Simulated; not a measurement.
# Nb4Te4I4, r2SCAN: a self-consistent calculation at fixed positions

Program: an electronic-structure code (development build), plane waves with its own PAW datasets. The cell is a known structure type with other elements put in, then strained and with its atoms displaced. It was generated, and needn't be a real material.

## Input

Lengths are in Å, energies in eV and positions fractional. Keys for the starting density, mixing and convergence are left out.

```yaml
crystal:
  lattice:
    - [-0.12823, 5.284322, 5.765086]
    - [5.532988, -0.043266, 5.680123]
    - [5.453456, 5.119826, 0.036266]
  atoms:
    - { symbol: Nb, position: [0.408267, 0.418973, 0.374162] }
    - { symbol: Nb, position: [0.804207, 0.394564, 0.395075] }
    - { symbol: Nb, position: [0.397999, 0.428638, 0.776703] }
    - { symbol: Nb, position: [0.38903, 0.809533, 0.396474] }
    - { symbol: Te, position: [0.630691, 0.618412, 0.622077] }
    - { symbol: Te, position: [0.12686, 0.614076, 0.623576] }
    - { symbol: Te, position: [0.620855, 0.612453, 0.124111] }
    - { symbol: Te, position: [0.611789, 0.137843, 0.614513] }
    - { symbol: I, position: [0.127676, 0.123958, 0.116287] }
    - { symbol: I, position: [0.616177, 0.129233, 0.112322] }
    - { symbol: I, position: [0.124946, 0.117829, 0.628835] }
    - { symbol: I, position: [0.111615, 0.633028, 0.138229] }
kpoints:
  mp_grid: { grid: [3, 3, 3], shift: [0.5, 0.0, 0.0] }
magnetization:
  spin_polarized: false
scf:
  occupations: { method: gaussian, width: 0.0961 }
  lower_state_search: "off"
hamiltonian:
  pseudopotentials: { kind: paw }
  xc: r2scan
basis:
  ecutwfc: 500
```

## Result

- Free energy: -76346.7576 eV per cell, -6362.2298 eV per atom (its zero depends on the PAW datasets)
- Energy extrapolated to zero smearing: -76346.7404 eV per cell
- Valence electrons: 184
- k-points at the start of the run: 14
- Spin: not polarised

Electrons near each atom are the smooth valence density's integral over a sphere (radii in Å: Nb 1.40, Te 1.40, I 1.40). The spheres may overlap, only waves up to 11 Å⁻¹ are summed, and the values aren't ionic charges.

| Atom | Electrons |
|---|---|
| Nb 1 | 11.93 |
| Nb 2 | 11.67 |
| Nb 3 | 11.87 |
| Nb 4 | 11.56 |
| Te 5 | 14.60 |
| Te 6 | 14.66 |
| Te 7 | 14.70 |
| Te 8 | 14.58 |
| I 9 | 15.15 |
| I 10 | 15.15 |
| I 11 | 15.14 |
| I 12 | 15.15 |

Long-wave Fourier components of the smooth valence density, as its integral over the cell times exp(-iG·r), in electrons:

| h k l | d, Å | Re | Im |
|---|---|---|---|
| 1 0 0 | 6.481 | -22.4 | -11.3 |
| 0 1 0 | 6.350 | -24.7 | -9.79 |
| 1 1 1 | 6.276 | -20.6 | 7.93 |
| 0 0 1 | 6.217 | -22.1 | -11.6 |
| 1 1 0 | 5.703 | 17.1 | -1.24 |
| 0 1 1 | 5.554 | 15.5 | 0.02 |
| 1 0 1 | 5.220 | 12.7 | 1.23 |
| 1 0 -1 | 3.995 | 3.56 | 0.63 |
| 1 2 1 | 3.963 | 3.64 | 5.49 |
| 2 1 1 | 3.893 | 3.70 | 2.27 |
| 1 -1 0 | 3.879 | 2.70 | -4.15 |
| 0 1 -1 | 3.809 | 4.80 | -1.18 |
| 1 1 2 | 3.733 | 2.96 | -0.80 |
| 2 1 0 | 3.444 | 1.24 | -12.1 |

This state isn't known to be the ground state.
